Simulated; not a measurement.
# Sn2Mn2F12, PBE +U: a self-consistent calculation at fixed positions

Program: an electronic-structure code (development build), plane waves with its own PAW datasets. The cell matches entry 1537431 of the Crystallography Open Database, at 1.027 times its volume per atom.

## Input

Lengths are in Å, energies in eV and positions fractional. Keys for the starting density, mixing and convergence are left out.

```yaml
crystal:
  lattice:
    - [2.72883764, 1.57549264, 4.75352419]
    - [-5.45767527, 3.15098529, 9.50704839]
    - [0.0, -3.15098529, 4.75352419]
  atoms:
    - { symbol: Sn, position: [0.0, 0.0, 0.0], spin: 0.0 }
    - { symbol: Sn, position: [0.0, 0.5, 0.0], spin: 0.0 }
    - { symbol: Mn, position: [0.5, 0.25, 0.5], spin: 4.5 }
    - { symbol: Mn, position: [0.5, 0.75, 0.5], spin: -4.5 }
    - { symbol: F, position: [0.421, 0.4045, 0.019], spin: 0.0 }
    - { symbol: F, position: [0.421, 0.9045, 0.019], spin: 0.0 }
    - { symbol: F, position: [0.019, 0.2105, 0.809], spin: 0.0 }
    - { symbol: F, position: [0.019, 0.7105, 0.809], spin: 0.0 }
    - { symbol: F, position: [0.809, 0.0095, 0.421], spin: 0.0 }
    - { symbol: F, position: [0.809, 0.5095, 0.421], spin: 0.0 }
    - { symbol: F, position: [0.579, 0.0955, 0.981], spin: 0.0 }
    - { symbol: F, position: [0.579, 0.5955, 0.981], spin: 0.0 }
    - { symbol: F, position: [0.981, 0.2895, 0.191], spin: 0.0 }
    - { symbol: F, position: [0.981, 0.7895, 0.191], spin: 0.0 }
    - { symbol: F, position: [0.191, 0.4905, 0.579], spin: 0.0 }
    - { symbol: F, position: [0.191, 0.9905, 0.579], spin: 0.0 }
kpoints:
  mp_grid: { grid: [4, 2, 4], shift: [0.5, 0.0, 0.5] }
magnetization:
  spin_polarized: true
scf:
  occupations: { method: gaussian, width: 0.0191 }
hamiltonian:
  pseudopotentials: { kind: paw }
  xc: pbe
  hubbard:
    projectors: all-electron-ortho-atomic
    sites: [{ species: Mn, l: d, u_eff: 2.46 }]
basis:
  ecutwfc: 420
```

## Result

- Free energy: -29547.9042 eV per cell, -1846.7440 eV per atom (its zero depends on the PAW datasets)
- Energy extrapolated to zero smearing: -29547.9042 eV per cell
- Valence electrons: 142
- k-points at the start of the run: 16
- Spin: collinear
- Total spin moment of the cell: about 0.0 μB

Electrons near each atom are the smooth valence density's integral over a sphere (radii in Å: Sn 1.40, Mn 1.40, F 0.96). The spheres may overlap, only waves up to 11 Å⁻¹ are summed, and the values aren't ionic charges. The spin moments are the program's own, from other spheres that don't overlap.

| Atom | Electrons | Spin moment, μB |
|---|---|---|
| Sn 1 | 12.36 | 0.00 |
| Sn 2 | 12.36 | 0.00 |
| Mn 3 | 13.29 | 4.56 |
| Mn 4 | 13.29 | -4.56 |
| F 5 | 6.66 | 0.01 |
| F 6 | 6.66 | -0.01 |
| F 7 | 6.66 | 0.01 |
| F 8 | 6.66 | -0.01 |
| F 9 | 6.66 | 0.01 |
| F 10 | 6.66 | -0.01 |
| F 11 | 6.66 | 0.01 |
| F 12 | 6.66 | -0.01 |
| F 13 | 6.66 | 0.01 |
| F 14 | 6.66 | -0.01 |
| F 15 | 6.66 | 0.01 |
| F 16 | 6.66 | -0.01 |

Long-wave Fourier components of the smooth valence density, as its integral over the cell times exp(-iG·r), in electrons:

| h k l | d, Å | Re | Im |
|---|---|---|---|
| 1 2 1 | 4.753 | -3.01 | 0.00 |
| 0 2 0 | 4.487 | 8.51 | 0.00 |
| 1 0 0 | 4.487 | 8.51 | 0.00 |
| 0 0 1 | 4.487 | 8.51 | 0.00 |
| 0 2 1 | 3.940 | 33.9 | 0.00 |
| 1 0 1 | 3.940 | 33.9 | 0.00 |
| 1 2 0 | 3.940 | 33.9 | 0.00 |
| 1 4 1 | 2.846 | 42.4 | 0.00 |
| 2 2 1 | 2.846 | 42.4 | 0.00 |
| 1 2 2 | 2.846 | 42.4 | 0.00 |
| 1 -2 0 | 2.729 | 6.61 | 0.00 |
| 0 2 -1 | 2.729 | 6.61 | 0.00 |
| 1 0 -1 | 2.729 | 6.61 | 0.00 |
| 1 4 2 | 2.442 | -14.0 | 0.00 |

This state isn't known to be the ground state.
